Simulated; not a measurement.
# VF3K, PBE +U: a self-consistent calculation at fixed positions

Program: an electronic-structure code (development build), plane waves with its own PAW datasets. The cell is strained, with displaced atoms. It was generated, and needn't be a real material.

## Input

Lengths are in Å, energies in eV and positions fractional. Keys for the starting density, mixing and convergence are left out.

```yaml
crystal:
  lattice:
    - [4.213955, -0.004299, 0.027186]
    - [-0.004299, 4.311176, 0.04821]
    - [0.027186, 0.04821, 4.139845]
  atoms:
    - { symbol: V, position: [0.498702, 0.483826, 0.487723] }
    - { symbol: F, position: [0.51022, 0.501907, 0.056129] }
    - { symbol: F, position: [0.022974, 0.492949, 0.542723] }
    - { symbol: F, position: [0.450475, 0.053391, 0.524462] }
    - { symbol: K, position: [0.018421, 0.017025, 0.967059] }
kpoints:
  mp_grid: { grid: [4, 4, 4], shift: [0.5, 0.5, 0.0] }
magnetization:
  spin_polarized: true
scf:
  occupations: { method: fermi_dirac, width: 0.034 }
hamiltonian:
  pseudopotentials: { kind: paw }
  xc: pbe
  hubbard:
    projectors: all-electron-ortho-atomic
    sites: [{ species: V, l: d, u_eff: 2.23 }]
basis:
  ecutwfc: 420
```

## Result

- Free energy: -6878.4576 eV per cell, -1375.6915 eV per atom (its zero depends on the PAW datasets)
- Energy extrapolated to zero smearing: -6878.4576 eV per cell
- Valence electrons: 43
- k-points at the start of the run: 32
- Spin: collinear
- Total spin moment of the cell: about 3.0 μB

Electrons near each atom are the smooth valence density's integral over a sphere (radii in Å: V 1.40, F 0.96, K 1.40). The spheres may overlap, only waves up to 11 Å⁻¹ are summed, and the values aren't ionic charges. The spin moments are the program's own, from other spheres that don't overlap.

| Atom | Electrons | Spin moment, μB |
|---|---|---|
| V 1 | 12.80 | 1.94 |
| F 2 | 6.79 | 0.04 |
| F 3 | 6.73 | 0.02 |
| F 4 | 6.76 | 0.03 |
| K 5 | 7.83 | 0.00 |

Eigenvalues of the Hubbard occupation matrices (spin up; spin down):

- V 1 3d: 0.12 0.14 0.99 0.99 0.99; 0.04 0.05 0.05 0.10 0.12

Long-wave Fourier components of the smooth valence density, as its integral over the cell times exp(-iG·r), in electrons:

| h k l | d, Å | Re | Im |
|---|---|---|---|
| 0 1 0 | 4.310 | -10.3 | -4.03 |
| 1 0 0 | 4.214 | -9.68 | -3.27 |
| 0 0 1 | 4.139 | -10.1 | 1.02 |
| 0 1 1 | 3.020 | 8.66 | 5.40 |
| 1 -1 0 | 3.017 | 9.12 | -3.45 |
| 1 1 0 | 3.010 | 7.78 | 0.08 |
| 1 0 1 | 2.972 | 8.66 | 6.49 |
| 0 1 -1 | 2.952 | 7.71 | -0.48 |
| 1 0 -1 | 2.934 | 7.19 | -1.93 |
| 1 1 1 | 2.464 | 10.7 | -6.10 |
| 1 -1 -1 | 2.446 | 9.67 | 5.69 |
| 1 -1 1 | 2.430 | 9.73 | -0.84 |
| 1 1 -1 | 2.405 | 10.5 | 0.84 |
| 0 2 0 | 2.155 | 21.5 | -1.88 |

This state isn't known to be the ground state.
